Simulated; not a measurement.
# LiB3Pd, PBE with spin-orbit coupling: a self-consistent calculation at fixed positions

Program: an electronic-structure code (development build), plane waves with its own PAW datasets. The cell is a known structure type with other elements put in, then strained and with its atoms displaced. It was generated, and needn't be a real material.

## Input

Lengths are in Å, energies in eV and positions fractional. Keys for the starting density, mixing and convergence are left out.

```yaml
crystal:
  lattice:
    - [-0.013881, 3.50095, -0.006573]
    - [3.496659, -0.013881, 0.022071]
    - [1.713331, 1.75189, -4.442355]
  atoms:
    - { symbol: Li, position: [0.568511, 0.609437, 0.741805] }
    - { symbol: B, position: [0.690622, 0.329873, 0.523136] }
    - { symbol: B, position: [0.275827, 0.760528, 0.522318] }
    - { symbol: Pd, position: [0.000592, 0.98698, 0.022972] }
    - { symbol: B, position: [0.34698, 0.397832, 0.252852] }
kpoints:
  mp_grid: { grid: [6, 6, 4], shift: [0.5, 0.5, 0.0] }
magnetization:
  noncollinear: true
  spin_orbit: true
scf:
  occupations: { method: gaussian, width: 0.1168 }
hamiltonian:
  pseudopotentials: { kind: paw_fr }
  xc: pbe
basis:
  ecutwfc: 420
```

## Result

- Free energy: -7640.7157 eV per cell, -1528.1431 eV per atom (its zero depends on the PAW datasets)
- Energy extrapolated to zero smearing: -7640.7074 eV per cell
- Valence electrons: 30
- k-points at the start of the run: 72
- Spin: spinor wavefunctions, with every site's spin moment under 0.01 μB

Electrons near each atom are the smooth valence density's integral over a sphere (radii in Å: Li 1.40, B 1.15, Pd 1.40). The spheres may overlap, only waves up to 11 Å⁻¹ are summed, and the values aren't ionic charges.

| Atom | Electrons |
|---|---|
| Li 1 | 4.24 |
| B 2 | 2.51 |
| B 3 | 2.47 |
| Pd 4 | 17.05 |
| B 5 | 2.43 |

Long-wave Fourier components of the smooth valence density, as its integral over the cell times exp(-iG·r), in electrons:

| h k l | d, Å | Re | Im |
|---|---|---|---|
| 0 0 1 | 4.450 | 10.2 | -1.13 |
| 0 1 0 | 3.268 | 8.96 | 1.60 |
| 1 0 1 | 3.262 | 11.1 | -2.94 |
| 1 0 0 | 3.254 | 8.88 | -0.52 |
| 0 1 1 | 3.240 | 10.9 | -1.49 |
| 1 -1 0 | 2.484 | 10.8 | -0.72 |
| 1 1 1 | 2.464 | 10.4 | 0.81 |
| 0 1 -1 | 2.276 | 10.5 | 2.69 |
| 1 0 2 | 2.267 | 9.97 | -2.44 |
| 1 0 -1 | 2.259 | 10.4 | 2.42 |
| 0 1 2 | 2.248 | 10.1 | -2.08 |
| 0 0 2 | 2.225 | 7.24 | -3.03 |
| 1 -1 1 | 2.179 | 8.72 | -0.76 |
| 1 1 0 | 2.162 | 10.1 | -0.44 |

This state isn't known to be the ground state.
